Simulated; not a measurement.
# Cs2Br6Tl, r2SCAN: a self-consistent calculation at fixed positions

Program: an electronic-structure code (development build), plane waves with its own PAW datasets. The cell is a known structure type with other elements put in, at an estimated volume. It was generated, and needn't be a real material.

## Input

Lengths are in Å, energies in eV and positions fractional. Keys for the starting density, mixing and convergence are left out.

```yaml
crystal:
  lattice:
    - [0.0, 5.524258, 5.524258]
    - [5.524258, 0.0, 5.524258]
    - [5.524258, 5.524258, 0.0]
  atoms:
    - { symbol: Cs, position: [0.25, 0.25, 0.25] }
    - { symbol: Cs, position: [0.75, 0.75, 0.75] }
    - { symbol: Br, position: [0.75, 0.25, 0.25] }
    - { symbol: Br, position: [0.25, 0.75, 0.25] }
    - { symbol: Br, position: [0.25, 0.75, 0.75] }
    - { symbol: Br, position: [0.75, 0.25, 0.75] }
    - { symbol: Br, position: [0.25, 0.25, 0.75] }
    - { symbol: Br, position: [0.75, 0.75, 0.25] }
    - { symbol: Tl, position: [0.0, 0.0, 0.0] }
kpoints:
  mp_grid: { grid: [3, 3, 3], shift: [0.0, 0.0, 0.0] }
magnetization:
  spin_polarized: false
scf:
  occupations: { method: cold, width: 0.0368 }
  lower_state_search: "off"
hamiltonian:
  pseudopotentials: { kind: paw }
  xc: r2scan
basis:
  ecutwfc: 500
```

## Result

- Free energy: -39598.0251 eV per cell, -4399.7806 eV per atom (its zero depends on the PAW datasets)
- Energy extrapolated to zero smearing: -39598.0221 eV per cell
- Valence electrons: 73
- k-points at the start of the run: 4
- Spin: not polarised

Electrons near each atom are the smooth valence density's integral over a sphere (radii in Å: Cs 1.40, Br 1.40, Tl 1.40). The spheres may overlap, only waves up to 11 Å⁻¹ are summed, and the values aren't ionic charges.

| Atom | Electrons |
|---|---|
| Cs 1 | 6.67 |
| Cs 2 | 6.67 |
| Br 3 | 6.01 |
| Br 4 | 6.01 |
| Br 5 | 6.01 |
| Br 6 | 6.01 |
| Br 7 | 6.01 |
| Br 8 | 6.01 |
| Tl 9 | 11.14 |

Long-wave Fourier components of the smooth valence density, as its integral over the cell times exp(-iG·r), in electrons:

| h k l | d, Å | Re | Im |
|---|---|---|---|
| 0 0 1 | 6.379 | 10.9 | 0.00 |
| 0 1 0 | 6.379 | 10.9 | 0.00 |
| 1 0 0 | 6.379 | 10.9 | 0.00 |
| 1 1 1 | 6.379 | 10.9 | 0.00 |
| 0 1 1 | 5.524 | 8.83 | 0.00 |
| 1 0 1 | 5.524 | 8.83 | 0.00 |
| 1 1 0 | 5.524 | 8.83 | 0.00 |
| 1 2 1 | 3.906 | 9.17 | 0.00 |
| 2 1 1 | 3.906 | 9.17 | 0.00 |
| 0 1 -1 | 3.906 | 9.17 | 0.00 |
| 1 0 -1 | 3.906 | 9.17 | 0.00 |
| 1 1 2 | 3.906 | 9.17 | 0.00 |
| 1 -1 0 | 3.906 | 9.17 | 0.00 |
| 0 1 2 | 3.331 | 7.58 | 0.00 |

This state isn't known to be the ground state.
